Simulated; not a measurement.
# Co4Pr4Al2, r2SCAN +U: a self-consistent calculation at fixed positions

Program: an electronic-structure code (development build), plane waves with its own PAW datasets. The cell matches entry 8104102 of the Crystallography Open Database, at 0.977 times its volume per atom.

## Input

Lengths are in Å, energies in eV and positions fractional. Keys for the starting density, mixing and convergence are left out.

```yaml
crystal:
  lattice:
    - [4.760038, 2.782601, 0.0]
    - [4.760038, -2.782601, 0.0]
    - [1.847828, 0.0, -7.472332]
  atoms:
    - { symbol: Co, position: [0.28106, 0.99858, 0.99405] }
    - { symbol: Co, position: [0.00142, 0.71894, 0.50595] }
    - { symbol: Co, position: [0.71894, 0.00142, 0.00595] }
    - { symbol: Co, position: [0.99858, 0.28106, 0.49405] }
    - { symbol: Pr, position: [0.50019, 0.20831, 0.64571] }
    - { symbol: Pr, position: [0.79169, 0.49981, 0.85429] }
    - { symbol: Pr, position: [0.49981, 0.79169, 0.35429] }
    - { symbol: Pr, position: [0.20831, 0.50019, 0.14571] }
    - { symbol: Al, position: [0.1252, 0.8748, 0.75] }
    - { symbol: Al, position: [0.8748, 0.1252, 0.25] }
kpoints:
  mp_grid: { grid: [4, 4, 3], shift: [0.0, 0.0, 0.0] }
magnetization:
  spin_polarized: false
scf:
  occupations: { method: methfessel_paxton, width: 0.0439 }
hamiltonian:
  pseudopotentials: { kind: paw }
  xc: r2scan
  hubbard:
    projectors: all-electron-ortho-atomic
    sites: [{ species: Co, l: d, u: 3.41, j: 0.45 }]
basis:
  ecutwfc: 500
```

## Result

- Free energy: -49388.5927 eV per cell, -4938.8593 eV per atom (its zero depends on the PAW datasets)
- Energy extrapolated to zero smearing: -49388.5931 eV per cell
- Valence electrons: 126
- k-points at the start of the run: 17
- Spin: not polarised

Electrons near each atom are the smooth valence density's integral over a sphere (radii in Å: Co 1.39, Pr 1.40, Al 1.40). The spheres may overlap, only waves up to 11 Å⁻¹ are summed, and the values aren't ionic charges.

| Atom | Electrons |
|---|---|
| Co 1 | 16.77 |
| Co 2 | 16.77 |
| Co 3 | 16.77 |
| Co 4 | 16.77 |
| Pr 5 | 10.44 |
| Pr 6 | 10.44 |
| Pr 7 | 10.44 |
| Pr 8 | 10.44 |
| Al 9 | 2.20 |
| Al 10 | 2.20 |

Eigenvalues of the Hubbard occupation matrices (for one spin):

- Co 1 3d: 0.70 0.79 0.81 0.84 0.87
- Co 2 3d: 0.70 0.79 0.81 0.84 0.87
- Co 3 3d: 0.70 0.79 0.81 0.84 0.87
- Co 4 3d: 0.70 0.79 0.81 0.84 0.87

Long-wave Fourier components of the smooth valence density, as its integral over the cell times exp(-iG·r), in electrons:

| h k l | d, Å | Re | Im |
|---|---|---|---|
| 0 1 0 | 4.768 | 13.3 | 0.00 |
| 1 0 0 | 4.768 | 13.3 | 0.00 |
| 1 1 0 | 4.621 | -17.0 | 0.00 |
| 0 1 1 | 4.266 | 31.9 | 0.00 |
| 1 0 1 | 4.266 | -31.9 | 0.00 |
| 0 1 -1 | 3.811 | 13.6 | 0.00 |
| 1 0 -1 | 3.811 | -13.6 | 0.00 |
| 0 0 2 | 3.736 | 46.1 | 0.00 |
| 1 1 2 | 3.321 | 18.0 | 0.00 |
| 0 1 2 | 3.135 | 13.1 | 0.00 |
| 1 0 2 | 3.135 | 13.1 | 0.00 |
| 1 -1 0 | 2.783 | -15.0 | 0.00 |
| 0 1 -2 | 2.778 | 28.4 | 0.00 |
| 1 0 -2 | 2.778 | 28.4 | 0.00 |

This state isn't known to be the ground state.
